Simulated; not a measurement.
# Zn2Ag2, PBE: a self-consistent calculation at fixed positions

Program: an electronic-structure code (development build), plane waves with its own PAW datasets. The cell is strained, with displaced atoms. It was generated, and needn't be a real material.

## Input

Lengths are in Å, energies in eV and positions fractional. Keys for the starting density, mixing and convergence are left out.

```yaml
crystal:
  lattice:
    - [6.173033, 0.071738, -0.001216]
    - [0.035869, 3.056667, -0.054218]
    - [-0.000608, -0.054218, 3.056374]
  atoms:
    - { symbol: Zn, position: [0.254217, 0.47681, 0.486121] }
    - { symbol: Zn, position: [0.758772, 0.512955, 0.486926] }
    - { symbol: Ag, position: [0.995094, 0.00985, 0.016713] }
    - { symbol: Ag, position: [0.505231, 0.010651, 0.99609] }
kpoints:
  mp_grid: { grid: [3, 6, 6], shift: [0.0, 0.0, 0.5] }
magnetization:
  spin_polarized: false
scf:
  occupations: { method: fermi_dirac }
  lower_state_search: "off"
hamiltonian:
  pseudopotentials: { kind: paw }
  xc: pbe
basis:
  ecutwfc: 420
```

## Result

- Free energy: -21818.9857 eV per cell, -5454.7464 eV per atom (its zero depends on the PAW datasets)
- Energy extrapolated to zero smearing: -21818.9691 eV per cell
- Valence electrons: 62
- k-points at the start of the run: 54
- Spin: not polarised

Electrons near each atom are the smooth valence density's integral over a sphere (radii in Å: Zn 1.40, Ag 1.40). The spheres may overlap, only waves up to 11 Å⁻¹ are summed, and the values aren't ionic charges.

| Atom | Electrons |
|---|---|
| Zn 1 | 11.45 |
| Zn 2 | 11.52 |
| Ag 3 | 18.31 |
| Ag 4 | 18.29 |

Long-wave Fourier components of the smooth valence density, as its integral over the cell times exp(-iG·r), in electrons:

| h k l | d, Å | Re | Im |
|---|---|---|---|
| 1 0 0 | 6.172 | 0.31 | 1.08 |
| 2 0 0 | 3.086 | 8.63 | 1.35 |
| 0 0 1 | 3.055 | 8.52 | -2.48 |
| 0 1 0 | 3.055 | 8.60 | -2.20 |
| 1 1 0 | 2.763 | -2.01 | 0.83 |
| 1 0 1 | 2.738 | -0.30 | -0.79 |
| 1 0 -1 | 2.738 | -0.28 | 2.29 |
| 1 -1 0 | 2.713 | 1.53 | 0.57 |
| 0 1 -1 | 2.199 | 32.3 | -1.17 |
| 2 1 0 | 2.197 | 32.2 | -1.91 |
| 2 0 1 | 2.171 | 32.0 | -0.74 |
| 2 0 -1 | 2.171 | 31.7 | -1.55 |
| 2 -1 0 | 2.146 | 31.5 | -0.39 |
| 0 1 1 | 2.123 | 31.0 | -0.33 |

This state isn't known to be the ground state.
